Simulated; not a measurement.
# Ni2Te2Se4Mn2, r2SCAN: a self-consistent calculation at fixed positions

Program: an electronic-structure code (development build), plane waves with its own PAW datasets. The cell is a known structure type with other elements put in, then strained and with its atoms displaced. It was generated, and needn't be a real material.

## Input

Lengths are in Å, energies in eV and positions fractional. Keys for the starting density, mixing and convergence are left out.

```yaml
crystal:
  lattice:
    - [0.01223, 3.699474, 0.022399]
    - [6.130305, -1.829556, -0.026027]
    - [0.228872, -0.055389, -9.099938]
  atoms:
    - { symbol: Ni, position: [0.354617, 0.717611, 0.940118] }
    - { symbol: Ni, position: [0.620912, 0.279229, 0.098516] }
    - { symbol: Te, position: [0.342848, 0.613211, 0.31714] }
    - { symbol: Te, position: [0.644172, 0.406361, 0.693054] }
    - { symbol: Se, position: [0.08695, 0.169859, 0.734346] }
    - { symbol: Se, position: [0.942978, 0.828425, 0.268676] }
    - { symbol: Se, position: [0.318557, 0.739852, 0.611932] }
    - { symbol: Se, position: [0.571146, 0.280985, 0.436973] }
    - { symbol: Mn, position: [0.047389, 0.961212, 0.505006] }
    - { symbol: Mn, position: [0.966959, 0.985733, 0.970067] }
kpoints:
  mp_grid: { grid: [5, 3, 2], shift: [0.5, 0.5, 0.0] }
magnetization:
  spin_polarized: false
scf:
  occupations: { method: cold, width: 0.027 }
  lower_state_search: "off"
hamiltonian:
  pseudopotentials: { kind: paw }
  xc: r2scan
basis:
  ecutwfc: 500
```

## Result

- Free energy: -55386.8060 eV per cell, -5538.6806 eV per atom (its zero depends on the PAW datasets)
- Energy extrapolated to zero smearing: -55386.8064 eV per cell
- Valence electrons: 162
- k-points at the start of the run: 16
- Spin: not polarised

Electrons near each atom are the smooth valence density's integral over a sphere (radii in Å: Ni 1.38, Te 1.40, Se 1.40, Mn 1.40). The spheres may overlap, only waves up to 11 Å⁻¹ are summed, and the values aren't ionic charges.

| Atom | Electrons |
|---|---|
| Ni 1 | 17.17 |
| Ni 2 | 16.99 |
| Te 3 | 14.41 |
| Te 4 | 14.45 |
| Se 5 | 15.57 |
| Se 6 | 15.59 |
| Se 7 | 15.29 |
| Se 8 | 15.22 |
| Mn 9 | 14.87 |
| Mn 10 | 14.16 |

Long-wave Fourier components of the smooth valence density, as its integral over the cell times exp(-iG·r), in electrons:

| h k l | d, Å | Re | Im |
|---|---|---|---|
| 0 0 1 | 9.099 | -10.1 | 3.80 |
| 0 1 0 | 6.134 | 8.59 | 6.08 |
| 0 1 1 | 5.152 | 13.0 | 3.41 |
| 0 1 -1 | 5.022 | -4.63 | -2.28 |
| 0 0 2 | 4.549 | 9.27 | -2.33 |
| 0 1 2 | 3.703 | 0.96 | 6.16 |
| 0 1 -2 | 3.607 | 35.0 | -0.07 |
| 1 0 0 | 3.549 | -4.29 | -10.8 |
| 1 -1 0 | 3.535 | 8.83 | -13.6 |
| 1 -1 -1 | 3.317 | 8.35 | 12.0 |
| 1 0 -1 | 3.310 | -14.0 | 2.94 |
| 1 0 1 | 3.302 | 11.9 | 11.6 |
| 1 -1 1 | 3.273 | -18.4 | 14.3 |
| 0 2 0 | 3.067 | -33.9 | 8.42 |

This state isn't known to be the ground state.
